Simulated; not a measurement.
# Ga12La2, a composed functional: a self-consistent calculation at fixed positions

Program: an electronic-structure code (development build), plane waves with its own PAW datasets. The cell is a known structure type with other elements put in, then strained and with its atoms displaced. It was generated, and needn't be a real material.

## Input

Lengths are in Å, energies in eV and positions fractional. Keys for the starting density, mixing and convergence are left out.

```yaml
crystal:
  lattice:
    - [5.836573, -0.066402, 0.260698]
    - [-0.066402, 6.174591, 0.120123]
    - [0.330925, 0.152482, 7.347521]
  atoms:
    - { symbol: Ga, position: [0.001954, 0.975202, 0.17163] }
    - { symbol: Ga, position: [0.977551, 0.949134, 0.888387] }
    - { symbol: Ga, position: [0.458333, 0.452976, 0.839756] }
    - { symbol: Ga, position: [0.480865, 0.518577, 0.17098] }
    - { symbol: Ga, position: [0.655817, 0.185157, 0.372384] }
    - { symbol: Ga, position: [0.841685, 0.708144, 0.328623] }
    - { symbol: Ga, position: [0.319601, 0.784896, 0.33736] }
    - { symbol: Ga, position: [0.19014, 0.335823, 0.31828] }
    - { symbol: Ga, position: [0.661279, 0.799795, 0.665755] }
    - { symbol: Ga, position: [0.822148, 0.312138, 0.676825] }
    - { symbol: Ga, position: [0.282, 0.17715, 0.664565] }
    - { symbol: Ga, position: [0.232888, 0.677341, 0.621037] }
    - { symbol: La, position: [0.004896, 0.516433, 0.01337] }
    - { symbol: La, position: [0.480924, 0.001932, 0.984439] }
kpoints:
  mp_grid: { grid: [3, 3, 3], shift: [0.5, 0.0, 0.5] }
magnetization:
  spin_polarized: false
scf:
  occupations: { method: fermi_dirac }
  lower_state_search: "off"
hamiltonian:
  pseudopotentials: { kind: paw }
  xc: { exchange: r2scan, correlation: pbe }
basis:
  ecutwfc: 500
```

## Result

- Free energy: -58003.9565 eV per cell, -4143.1397 eV per atom (its zero depends on the PAW datasets)
- Energy extrapolated to zero smearing: -58003.9064 eV per cell
- Valence electrons: 178
- k-points at the start of the run: 14
- Spin: not polarised

Electrons near each atom are the smooth valence density's integral over a sphere (radii in Å: Ga 1.40, La 1.40). The spheres may overlap, only waves up to 11 Å⁻¹ are summed, and the values aren't ionic charges.

| Atom | Electrons |
|---|---|
| Ga 1 | 12.75 |
| Ga 2 | 12.49 |
| Ga 3 | 12.43 |
| Ga 4 | 12.54 |
| Ga 5 | 11.87 |
| Ga 6 | 12.33 |
| Ga 7 | 12.46 |
| Ga 8 | 12.22 |
| Ga 9 | 12.06 |
| Ga 10 | 11.95 |
| Ga 11 | 12.07 |
| Ga 12 | 12.21 |
| La 13 | 8.44 |
| La 14 | 8.34 |

Long-wave Fourier components of the smooth valence density, as its integral over the cell times exp(-iG·r), in electrons:

| h k l | d, Å | Re | Im |
|---|---|---|---|
| 0 0 1 | 7.321 | -6.62 | -3.79 |
| 0 1 0 | 6.169 | -2.82 | 6.54 |
| 1 0 0 | 5.818 | -2.47 | -8.68 |
| 0 1 1 | 4.818 | 10.6 | 2.15 |
| 1 0 1 | 4.769 | 2.90 | -4.80 |
| 0 1 -1 | 4.623 | -4.70 | -1.20 |
| 1 0 -1 | 4.367 | 8.78 | 6.43 |
| 1 -1 0 | 4.286 | 16.8 | 3.92 |
| 1 1 0 | 4.181 | 16.2 | 11.9 |
| 1 1 1 | 3.785 | 18.1 | 1.45 |
| 1 -1 1 | 3.761 | 20.8 | -7.18 |
| 0 0 2 | 3.660 | -35.4 | 1.71 |
| 1 -1 -1 | 3.640 | 22.9 | -3.78 |
| 1 1 -1 | 3.493 | 5.81 | 7.04 |

This state isn't known to be the ground state.
